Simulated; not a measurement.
# Ga2F6, PBE0: a self-consistent calculation at fixed positions

Program: an electronic-structure code (development build), plane waves with its own PAW datasets. The cell is strained, with displaced atoms. It was generated, and needn't be a real material.

## Input

Lengths are in Å, energies in eV and positions fractional. Keys for the starting density, mixing and convergence are left out.

```yaml
crystal:
  lattice:
    - [4.841988, -0.056962, -0.085127]
    - [-2.470325, 4.172267, -0.021247]
    - [-2.510981, 1.346087, 4.204027]
  atoms:
    - { symbol: Ga, position: [0.998093, 0.008604, 0.004036] }
    - { symbol: Ga, position: [0.487842, 0.512741, 0.481893] }
    - { symbol: F, position: [0.154342, 0.676675, 0.255764] }
    - { symbol: F, position: [0.369468, 0.232128, 0.265483] }
    - { symbol: F, position: [0.729197, 0.884085, 0.212739] }
    - { symbol: F, position: [0.859516, 0.331973, 0.738514] }
    - { symbol: F, position: [0.66837, 0.799356, 0.742039] }
    - { symbol: F, position: [0.243329, 0.112957, 0.771592] }
kpoints:
  mp_grid: { grid: [3, 3, 3], shift: [0, 0, 0] }
magnetization:
  spin_polarized: false
scf:
  occupations: { method: gaussian, width: 0.0287 }
hamiltonian:
  pseudopotentials: { kind: paw }
  xc: pbe0
basis:
  ecutwfc: 420
```

## Result

The hybrid ran on the mesh above. Its free energy and density were then corrected to a 5×5×4 mesh, by adding the change that a PBE run showed between the two meshes.

- Free energy: -12419.0957 eV per cell, -1552.3870 eV per atom (its zero depends on the PAW datasets)
- Valence electrons: 68
- k-points at the start of the run: 14
- Spin: not polarised

Electrons near each atom are the smooth valence density's integral over a sphere (radii in Å: Ga 1.40, F 0.96). The spheres may overlap, only waves up to 11 Å⁻¹ are summed, and the values aren't ionic charges.

| Atom | Electrons |
|---|---|
| Ga 1 | 15.64 |
| Ga 2 | 13.27 |
| F 3 | 6.91 |
| F 4 | 6.88 |
| F 5 | 6.85 |
| F 6 | 6.90 |
| F 7 | 6.92 |
| F 8 | 6.82 |

Long-wave Fourier components of the smooth valence density, as its integral over the cell times exp(-iG·r), in electrons:

| h k l | d, Å | Re | Im |
|---|---|---|---|
| 0 0 1 | 4.179 | 0.81 | -1.22 |
| 1 -1 -1 | 4.021 | 3.13 | 0.21 |
| 0 1 0 | 3.970 | 6.17 | 0.23 |
| 1 0 0 | 3.873 | -0.29 | -0.14 |
| 1 0 -1 | 3.527 | 26.4 | -1.96 |
| 1 -1 0 | 3.478 | 22.4 | 2.72 |
| 0 1 1 | 3.407 | 27.1 | 1.44 |
| 0 1 -1 | 2.538 | 12.1 | -1.96 |
| 1 -1 -2 | 2.535 | 9.63 | -0.16 |
| 1 0 1 | 2.444 | 9.86 | 3.96 |
| 1 -2 -1 | 2.424 | 1.30 | 1.65 |
| 2 -1 -1 | 2.419 | 4.26 | 1.29 |
| 1 1 0 | 2.373 | 4.84 | 0.60 |
| 1 0 -2 | 2.189 | -4.64 | 1.82 |

This state isn't known to be the ground state.
